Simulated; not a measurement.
# Sc4Hg4, a composed functional: a self-consistent calculation at fixed positions

Program: an electronic-structure code (development build), plane waves with its own PAW datasets. The cell is a crystal's, with a point defect. It was generated, and needn't be a real material.

## Input

Lengths are in Å, energies in eV and positions fractional. Keys for the starting density, mixing and convergence are left out.

```yaml
crystal:
  lattice:
    - [6.940886, 3.495107, 0.007994]
    - [-0.010701, 7.011615, -0.016277]
    - [0.008066, -0.008139, 3.489169]
  atoms:
    - { symbol: Sc, position: [0.267657, 0.10816, 0.513216] }
    - { symbol: Sc, position: [0.230518, 0.664856, 0.558367] }
    - { symbol: Sc, position: [0.755288, 0.356827, 0.550096] }
    - { symbol: Hg, position: [0.719266, 0.933193, 0.450971] }
    - { symbol: Hg, position: [0.947702, 0.037615, 0.987188] }
    - { symbol: Sc, position: [0.027001, 0.517744, 0.042244] }
    - { symbol: Hg, position: [0.539518, 0.224828, 0.927872] }
    - { symbol: Hg, position: [0.490204, 0.724948, 0.062445] }
kpoints:
  mp_grid: { grid: [3, 3, 5], shift: [0.5, 0.5, 0.0] }
magnetization:
  spin_polarized: false
scf:
  occupations: { method: methfessel_paxton, width: 0.0292 }
  lower_state_search: "off"
hamiltonian:
  pseudopotentials: { kind: paw }
  xc:
    exchange: { pbe: { weight: 1.0, kappa: 0.945, mu: 0.2047 } }
    correlation: pbesol
basis:
  ecutwfc: 420
```

## Result

- Free energy: -63780.3677 eV per cell, -7972.5460 eV per atom (its zero depends on the PAW datasets)
- Energy extrapolated to zero smearing: -63780.3676 eV per cell
- Valence electrons: 124
- k-points at the start of the run: 23
- Spin: not polarised

Electrons near each atom are the smooth valence density's integral over a sphere (radii in Å: Sc 1.40, Hg 1.40). The spheres may overlap, only waves up to 11 Å⁻¹ are summed, and the values aren't ionic charges.

| Atom | Electrons |
|---|---|
| Sc 1 | 9.47 |
| Sc 2 | 9.61 |
| Sc 3 | 9.70 |
| Hg 4 | 18.86 |
| Hg 5 | 18.87 |
| Sc 6 | 9.54 |
| Hg 7 | 18.93 |
| Hg 8 | 18.73 |

Long-wave Fourier components of the smooth valence density, as its integral over the cell times exp(-iG·r), in electrons:

| h k l | d, Å | Re | Im |
|---|---|---|---|
| 1 0 0 | 6.946 | -12.0 | 15.8 |
| 0 1 0 | 6.267 | 20.7 | -1.07 |
| 1 1 0 | 6.252 | 11.8 | 12.2 |
| 1 -1 0 | 3.869 | -5.21 | 16.2 |
| 2 1 0 | 3.859 | -6.79 | 5.14 |
| 1 2 0 | 3.506 | 14.8 | 9.06 |
| 0 0 1 | 3.489 | 12.6 | 1.16 |
| 2 0 0 | 3.473 | 10.1 | -3.73 |
| 0 2 0 | 3.134 | -1.50 | -11.4 |
| 2 2 0 | 3.126 | -7.70 | -10.1 |
| 1 0 1 | 3.124 | -0.37 | -0.84 |
| 1 0 -1 | 3.112 | -5.07 | -0.41 |
| 0 1 -1 | 3.057 | -15.3 | -2.04 |
| 1 1 -1 | 3.049 | 19.0 | -9.58 |

This state isn't known to be the ground state.
